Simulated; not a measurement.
# Rh4Mn2, r2SCAN: a self-consistent calculation at fixed positions

Program: an electronic-structure code (development build), plane waves with its own PAW datasets. The cell is a known structure type with other elements put in, at an estimated volume. It was generated, and needn't be a real material.

## Input

Lengths are in Å, energies in eV and positions fractional. Keys for the starting density, mixing and convergence are left out.

```yaml
crystal:
  lattice:
    - [0.0, 3.399289, 3.399289]
    - [3.399289, 0.0, 3.399289]
    - [3.399289, 3.399289, 0.0]
  atoms:
    - { symbol: Rh, position: [0.625, 0.625, 0.625] }
    - { symbol: Rh, position: [0.125, 0.625, 0.625] }
    - { symbol: Rh, position: [0.625, 0.625, 0.125] }
    - { symbol: Rh, position: [0.625, 0.125, 0.625] }
    - { symbol: Mn, position: [0.0, 0.0, 0.0] }
    - { symbol: Mn, position: [0.25, 0.25, 0.25] }
kpoints:
  mp_grid: { grid: [5, 5, 5], shift: [0.0, 0.0, 0.0] }
magnetization:
  spin_polarized: false
scf:
  occupations: { method: fermi_dirac }
  lower_state_search: "off"
hamiltonian:
  pseudopotentials: { kind: paw }
  xc: r2scan
basis:
  ecutwfc: 500
```

## Result

- Free energy: -33463.5862 eV per cell, -5577.2644 eV per atom (its zero depends on the PAW datasets)
- Energy extrapolated to zero smearing: -33463.4226 eV per cell
- Valence electrons: 98
- k-points at the start of the run: 10
- Spin: not polarised

Electrons near each atom are the smooth valence density's integral over a sphere (radii in Å: Rh 1.40, Mn 1.40). The spheres may overlap, only waves up to 11 Å⁻¹ are summed, and the values aren't ionic charges.

| Atom | Electrons |
|---|---|
| Rh 1 | 17.01 |
| Rh 2 | 17.01 |
| Rh 3 | 17.01 |
| Rh 4 | 17.01 |
| Mn 5 | 14.35 |
| Mn 6 | 14.35 |

Long-wave Fourier components of the smooth valence density, as its integral over the cell times exp(-iG·r), in electrons:

| h k l | d, Å | Re | Im |
|---|---|---|---|
| 0 0 1 | 3.925 | -6.18 | 6.18 |
| 0 1 0 | 3.925 | -6.18 | 6.18 |
| 1 0 0 | 3.925 | -6.18 | 6.18 |
| 1 1 1 | 3.925 | -6.18 | -6.18 |
| 0 1 -1 | 2.404 | 17.6 | 0.00 |
| 1 0 -1 | 2.404 | 17.6 | 0.00 |
| 1 1 2 | 2.404 | 17.6 | 0.00 |
| 1 -1 0 | 2.404 | 17.6 | 0.00 |
| 1 2 1 | 2.404 | 17.6 | 0.00 |
| 2 1 1 | 2.404 | 17.6 | 0.00 |
| 0 1 2 | 2.050 | 17.4 | 17.4 |
| 0 2 1 | 2.050 | 17.4 | 17.4 |
| 1 0 2 | 2.050 | 17.4 | 17.4 |
| 1 1 -1 | 2.050 | 17.4 | -17.4 |

This state isn't known to be the ground state.
